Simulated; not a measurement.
# Ce6Ga2Br6, PBE: a self-consistent calculation at fixed positions

Program: an electronic-structure code (development build), plane waves with its own PAW datasets. The cell is a slab in vacuum. It was generated, and needn't be a real material.

## Input

Lengths are in Å, energies in eV and positions fractional. Keys for the starting density, mixing and convergence are left out.

```yaml
crystal:
  lattice:
    - [6.018842, 0.0, 0.0]
    - [-0.002603, 5.98027, 0.0]
    - [0.0, 0.0, 23.437508]
  atoms:
    - { symbol: Ce, position: [0.978154, 0.480439, 0.193123] }
    - { symbol: Ce, position: [0.964946, 0.486122, 0.445951] }
    - { symbol: Ce, position: [0.493889, 0.00225, 0.190819] }
    - { symbol: Ce, position: [0.459128, 0.991573, 0.445615] }
    - { symbol: Ce, position: [0.48893, 0.484649, 0.063108] }
    - { symbol: Ce, position: [0.475459, 0.485106, 0.314106] }
    - { symbol: Ga, position: [0.48431, 0.49231, 0.189351] }
    - { symbol: Ga, position: [0.455368, 0.476776, 0.444654] }
    - { symbol: Br, position: [0.997653, 0.492038, 0.06598] }
    - { symbol: Br, position: [0.975885, 0.476443, 0.318759] }
    - { symbol: Br, position: [0.971101, 0.999211, 0.191665] }
    - { symbol: Br, position: [0.956614, 0.982932, 0.451833] }
    - { symbol: Br, position: [0.495401, 0.98097, 0.060325] }
    - { symbol: Br, position: [0.461149, 0.990096, 0.317394] }
kpoints:
  mp_grid: { grid: [3, 3, 1], shift: [0.5, 0.0, 0.0] }
magnetization:
  spin_polarized: false
scf:
  occupations: { method: fermi_dirac }
  lower_state_search: "off"
hamiltonian:
  pseudopotentials: { kind: paw }
  xc: pbe
basis:
  ecutwfc: 420
```

## Result

- Free energy: -63733.5298 eV per cell, -4552.3950 eV per atom (its zero depends on the PAW datasets)
- Energy extrapolated to zero smearing: -63732.5820 eV per cell
- Valence electrons: 140
- k-points at the start of the run: 5
- Spin: not polarised

Electrons near each atom are the smooth valence density's integral over a sphere (radii in Å: Ce 1.40, Ga 1.40, Br 1.40). The spheres may overlap, only waves up to 11 Å⁻¹ are summed, and the values aren't ionic charges.

| Atom | Electrons |
|---|---|
| Ce 1 | 9.35 |
| Ce 2 | 9.34 |
| Ce 3 | 9.34 |
| Ce 4 | 9.34 |
| Ce 5 | 9.34 |
| Ce 6 | 9.34 |
| Ga 7 | 12.21 |
| Ga 8 | 12.08 |
| Br 9 | 6.13 |
| Br 10 | 6.17 |
| Br 11 | 6.18 |
| Br 12 | 6.17 |
| Br 13 | 6.13 |
| Br 14 | 6.18 |

Long-wave Fourier components of the smooth valence density, as its integral over the cell times exp(-iG·r), in electrons:

| h k l | d, Å | Re | Im |
|---|---|---|---|
| 0 0 1 | 23.438 | -12.0 | -88.1 |
| 0 0 2 | 11.719 | 2.40 | -1.50 |
| 0 0 3 | 7.812 | -25.8 | -29.5 |
| 1 0 0 | 6.019 | -30.4 | -4.01 |
| 0 1 0 | 5.980 | -30.5 | -5.09 |
| 0 0 4 | 5.859 | 8.49 | 29.7 |
| 1 0 1 | 5.830 | -3.83 | 21.9 |
| 1 0 -1 | 5.830 | 0.34 | -17.3 |
| 0 1 1 | 5.795 | -4.52 | 20.8 |
| 0 1 -1 | 5.795 | 2.67 | -19.1 |
| 1 0 2 | 5.354 | 2.48 | -0.91 |
| 1 0 -2 | 5.354 | -2.87 | -1.73 |
| 0 1 2 | 5.327 | 0.64 | 0.96 |
| 0 1 -2 | 5.327 | -0.08 | 0.62 |

This state isn't known to be the ground state.
